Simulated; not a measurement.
# Cl2Co, PBE: a self-consistent calculation at fixed positions

Program: an electronic-structure code (development build), plane waves with its own PAW datasets. The cell is a known structure type with other elements put in, at an estimated volume. It was generated, and needn't be a real material.

## Input

Lengths are in Å, energies in eV and positions fractional. Keys for the starting density, mixing and convergence are left out.

```yaml
crystal:
  lattice:
    - [1.74584025, 3.02388335, 0.0]
    - [-1.74584025, 3.02388335, 0.0]
    - [0.0, -2.01591858, 5.69481932]
  atoms:
    - { symbol: Cl, position: [0.273, 0.273, 0.819] }
    - { symbol: Cl, position: [0.727, 0.727, 0.181] }
    - { symbol: Co, position: [0.0, 0.0, 0.0], spin: 3, spin_axis: [1.0, 0.0, 0.0] }
kpoints:
  mp_grid: { grid: [6, 6, 3], shift: [0.0, 0.0, 0.0] }
magnetization:
  noncollinear: true
  spin_orbit: false
  spin_spiral: { q: [0.0, 0.0, 0.0] }
scf:
  occupations: { method: cold, width: 0.0606 }
hamiltonian:
  pseudopotentials: { kind: paw }
  xc: pbe
basis:
  ecutwfc: 420
```

## Result

- Free energy: -7286.1236 eV per cell, -2428.7079 eV per atom (its zero depends on the PAW datasets)
- Energy extrapolated to zero smearing: -7286.1243 eV per cell
- Valence electrons: 31
- k-points at the start of the run: 34
- Spin: spinor wavefunctions

Electrons near each atom are the smooth valence density's integral over a sphere (radii in Å: Cl 1.28, Co 1.39). The spheres may overlap, only waves up to 11 Å⁻¹ are summed, and the values aren't ionic charges. The spin moments are the program's own, under a smooth weight round each atom that overlaps its neighbours', so an atom can show some of a neighbour's spin and they needn't add up to the total. Each is in the spiral's frame at its atom.

| Atom | Electrons | Spin moment (x, y, z), μB |
|---|---|---|
| Cl 1 | 6.36 | 0.07, 0.00, 0.00 |
| Cl 2 | 6.36 | 0.07, 0.00, 0.00 |
| Co 3 | 17.00 | 0.84, 0.00, 0.00 |

Long-wave Fourier components of the smooth valence density, as its integral over the cell times exp(-iG·r), in electrons:

| h k l | d, Å | Re | Im |
|---|---|---|---|
| 0 0 1 | 5.695 | 20.2 | 0.00 |
| 0 1 0 | 2.978 | 11.6 | 0.00 |
| 1 1 -1 | 2.978 | 11.6 | 0.00 |
| 1 0 0 | 2.978 | 11.6 | 0.00 |
| 0 1 -1 | 2.851 | 6.04 | 0.00 |
| 1 1 0 | 2.851 | 6.04 | 0.00 |
| 1 0 -1 | 2.851 | 6.04 | 0.00 |
| 0 0 2 | 2.847 | 8.18 | 0.00 |
| 0 1 1 | 2.468 | 15.4 | 0.00 |
| 1 1 -2 | 2.468 | 15.4 | 0.00 |
| 1 0 1 | 2.468 | 15.4 | 0.00 |
| 0 1 -2 | 2.264 | 7.86 | 0.00 |
| 1 0 -2 | 2.264 | 7.86 | 0.00 |
| 1 1 1 | 2.264 | 7.86 | 0.00 |

This state isn't known to be the ground state.
